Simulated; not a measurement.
# Co2Si6V2, a composed functional +U: a self-consistent calculation at fixed positions

Program: an electronic-structure code (development build), plane waves with its own PAW datasets. The cell is a known structure type with other elements put in, at an estimated volume. It was generated, and needn't be a real material.

## Input

Lengths are in Å, energies in eV and positions fractional. Keys for the starting density, mixing and convergence are left out.

```yaml
crystal:
  lattice:
    - [3.577856, 0.0, 0.0]
    - [1.788928, -10.32753, 0.0]
    - [0.0, 0.0, -3.507241]
  atoms:
    - { symbol: Co, position: [0.205, 0.59, 0.75] }
    - { symbol: Co, position: [0.795, 0.41, 0.25] }
    - { symbol: Si, position: [0.653, 0.694, 0.75] }
    - { symbol: Si, position: [0.347, 0.306, 0.25] }
    - { symbol: V, position: [0.928, 0.144, 0.75] }
    - { symbol: V, position: [0.072, 0.856, 0.25] }
    - { symbol: Si, position: [0.326, 0.348, 0.75] }
    - { symbol: Si, position: [0.674, 0.652, 0.25] }
    - { symbol: Si, position: [0.525, 0.95, 0.75] }
    - { symbol: Si, position: [0.475, 0.05, 0.25] }
kpoints:
  mp_grid: { grid: [5, 2, 5], shift: [0.5, 0.0, 0.5] }
magnetization:
  spin_polarized: false
scf:
  occupations: { method: fermi_dirac, width: 0.131 }
  lower_state_search: "off"
hamiltonian:
  pseudopotentials: { kind: paw }
  xc: { exchange: r2scan, correlation: pbesol }
  hubbard:
    projectors: all-electron-ortho-atomic
    sites:
      - { species: Co, l: d, u_eff: 4.54 }
      - { species: V, l: d, u_eff: 5.38 }
basis:
  ecutwfc: 500
```

## Result

- Free energy: -19928.7793 eV per cell, -1992.8779 eV per atom (its zero depends on the PAW datasets)
- Energy extrapolated to zero smearing: -19928.6381 eV per cell
- Valence electrons: 84
- k-points at the start of the run: 18
- Spin: not polarised

Electrons near each atom are the smooth valence density's integral over a sphere (radii in Å: Co 1.39, Si 1.40, V 1.40). The spheres may overlap, only waves up to 11 Å⁻¹ are summed, and the values aren't ionic charges.

| Atom | Electrons |
|---|---|
| Co 1 | 17.28 |
| Co 2 | 17.28 |
| Si 3 | 5.23 |
| Si 4 | 5.23 |
| V 5 | 12.07 |
| V 6 | 12.07 |
| Si 7 | 4.76 |
| Si 8 | 4.76 |
| Si 9 | 4.30 |
| Si 10 | 4.30 |

Eigenvalues of the Hubbard occupation matrices (for one spin):

- Co 1 3d: 0.68 0.83 0.83 0.90 0.90
- Co 2 3d: 0.68 0.83 0.83 0.90 0.90
- V 5 3d: 0.08 0.10 0.14 0.74 0.88
- V 6 3d: 0.08 0.10 0.14 0.74 0.88

Long-wave Fourier components of the smooth valence density, as its integral over the cell times exp(-iG·r), in electrons:

| h k l | d, Å | Re | Im |
|---|---|---|---|
| 0 1 0 | 10.328 | -12.4 | 0.00 |
| 0 2 0 | 5.164 | 6.33 | 0.00 |
| 1 0 0 | 3.525 | 17.6 | 0.00 |
| 1 1 0 | 3.525 | 17.6 | 0.00 |
| 0 3 0 | 3.442 | -5.20 | 0.00 |
| 0 1 1 | 3.321 | -1.55 | 0.00 |
| 0 1 -1 | 3.321 | 1.55 | 0.00 |
| 1 2 0 | 3.175 | -13.1 | 0.00 |
| 1 -1 0 | 3.175 | -13.1 | 0.00 |
| 0 2 1 | 2.901 | 36.9 | 0.00 |
| 0 2 -1 | 2.901 | -36.9 | 0.00 |
| 1 3 0 | 2.704 | 11.5 | 0.00 |
| 1 -2 0 | 2.704 | 11.5 | 0.00 |
| 0 4 0 | 2.582 | -28.7 | 0.00 |

A later search on this cell and these settings reached a state 50 meV per atom lower, so the state above isn't the ground state.
